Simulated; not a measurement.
# AsY, PBE: a self-consistent calculation at fixed positions

Program: an electronic-structure code (development build), plane waves with its own PAW datasets. The system is an isolated atom, molecule or cluster in a periodic box.

## Input

Lengths are in Å, energies in eV and positions fractional. Keys for the starting density, mixing and convergence are left out.

```yaml
crystal:
  lattice:
    - [8.880307, 0.0, 0.0]
    - [0.0, 8.77088, 0.0]
    - [0.0, 0.0, 7.77288]
  atoms:
    - { symbol: As, position: [0.904993, 0.487697, 0.295998] }
    - { symbol: "Y", position: [0.144847, 0.871251, 0.278065] }
kpoints:
  mp_grid: { grid: [1, 1, 1], shift: [0.0, 0.0, 0.0] }
magnetization:
  spin_polarized: false
scf:
  occupations: { method: fermi_dirac }
  lower_state_search: "off"
hamiltonian:
  pseudopotentials: { kind: paw }
  xc: pbe
basis:
  ecutwfc: 420
```

## Result

- Free energy: -8697.9536 eV per cell, -4348.9768 eV per atom (its zero depends on the PAW datasets)
- Energy extrapolated to zero smearing: -8697.7494 eV per cell
- Valence electrons: 26
- k-points at the start of the run: 1
- Spin: not polarised

Electrons near each atom are the smooth valence density's integral over a sphere (radii in Å: As 1.40, Y 1.40). The spheres may overlap, only waves up to 11 Å⁻¹ are summed, and the values aren't ionic charges.

| Atom | Electrons |
|---|---|
| As 1 | 13.49 |
| Y 2 | 8.53 |

Long-wave Fourier components of the smooth valence density, as its integral over the cell times exp(-iG·r), in electrons:

| h k l | d, Å | Re | Im |
|---|---|---|---|
| 1 0 0 | 8.880 | 17.8 | 0.57 |
| 0 1 0 | 8.771 | -7.78 | 5.82 |
| 0 0 1 | 7.773 | -5.63 | -22.5 |
| 1 1 0 | 6.240 | -2.10 | -9.18 |
| 1 -1 0 | 6.240 | -13.0 | -15.1 |
| 1 0 1 | 5.849 | -3.30 | -16.6 |
| 1 0 -1 | 5.849 | -4.79 | 14.7 |
| 0 1 1 | 5.817 | 7.76 | 6.37 |
| 0 1 -1 | 5.817 | -2.19 | -7.92 |
| 1 1 1 | 4.866 | -6.69 | 4.41 |
| 1 1 -1 | 4.866 | 9.67 | 0.28 |
| 1 -1 1 | 4.866 | -10.1 | 14.7 |
| 1 -1 -1 | 4.866 | 16.7 | -8.53 |
| 2 0 0 | 4.440 | 2.82 | 4.32 |

This state isn't known to be the ground state.
